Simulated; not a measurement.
# Pr2S2Ge2, a composed functional: a self-consistent calculation at fixed positions

Program: an electronic-structure code (development build), plane waves with its own PAW datasets. The cell is a known structure type with other elements put in, at an estimated volume. It was generated, and needn't be a real material.

## Input

Lengths are in Å, energies in eV and positions fractional. Keys for the starting density, mixing and convergence are left out.

```yaml
crystal:
  lattice:
    - [3.902775, 0.0, 0.0]
    - [0.0, 3.902775, 0.0]
    - [0.0, 0.0, 8.631095]
  atoms:
    - { symbol: Pr, position: [0.0, 0.5, 0.276] }
    - { symbol: Pr, position: [0.5, 0.0, 0.724] }
    - { symbol: S, position: [0.0, 0.5, 0.622] }
    - { symbol: S, position: [0.5, 0.0, 0.378] }
    - { symbol: Ge, position: [0.0, 0.0, 0.0] }
    - { symbol: Ge, position: [0.5, 0.5, 0.0] }
kpoints:
  mp_grid: { grid: [5, 5, 2], shift: [0.5, 0.5, 0.5] }
magnetization:
  spin_polarized: false
scf:
  occupations: { method: fermi_dirac }
  lower_state_search: standard
hamiltonian:
  pseudopotentials: { kind: paw }
  xc: { exchange: r2scan, correlation: pbe }
basis:
  ecutwfc: 500
```

## Result

- Free energy: -24318.5011 eV per cell, -4053.0835 eV per atom (its zero depends on the PAW datasets)
- Energy extrapolated to zero smearing: -24318.2637 eV per cell
- Valence electrons: 66
- k-points at the start of the run: 6
- Spin: not polarised

Electrons near each atom are the smooth valence density's integral over a sphere (radii in Å: Pr 1.40, S 1.32, Ge 1.40). The spheres may overlap, only waves up to 11 Å⁻¹ are summed, and the values aren't ionic charges.

| Atom | Electrons |
|---|---|
| Pr 1 | 10.38 |
| Pr 2 | 10.38 |
| S 3 | 5.41 |
| S 4 | 5.41 |
| Ge 5 | 12.95 |
| Ge 6 | 12.95 |

Long-wave Fourier components of the smooth valence density, as its integral over the cell times exp(-iG·r), in electrons:

| h k l | d, Å | Re | Im |
|---|---|---|---|
| 0 0 1 | 8.631 | 14.9 | 0.00 |
| 0 0 2 | 4.316 | 7.55 | 0.00 |
| 0 1 1 | 3.556 | 0.00 | 8.74 |
| 0 1 -1 | 3.556 | 0.00 | -8.74 |
| 1 0 1 | 3.556 | 0.00 | -8.74 |
| 1 0 -1 | 3.556 | 0.00 | 8.74 |
| 0 1 2 | 2.895 | 0.00 | 1.72 |
| 0 1 -2 | 2.895 | 0.00 | -1.72 |
| 1 0 2 | 2.895 | 0.00 | -1.72 |
| 1 0 -2 | 2.895 | 0.00 | 1.72 |
| 0 0 3 | 2.877 | 26.7 | 0.00 |
| 1 1 0 | 2.760 | 4.22 | 0.00 |
| 1 -1 0 | 2.760 | 4.22 | 0.00 |
| 1 1 1 | 2.629 | 22.2 | 0.00 |

This state isn't known to be the ground state.
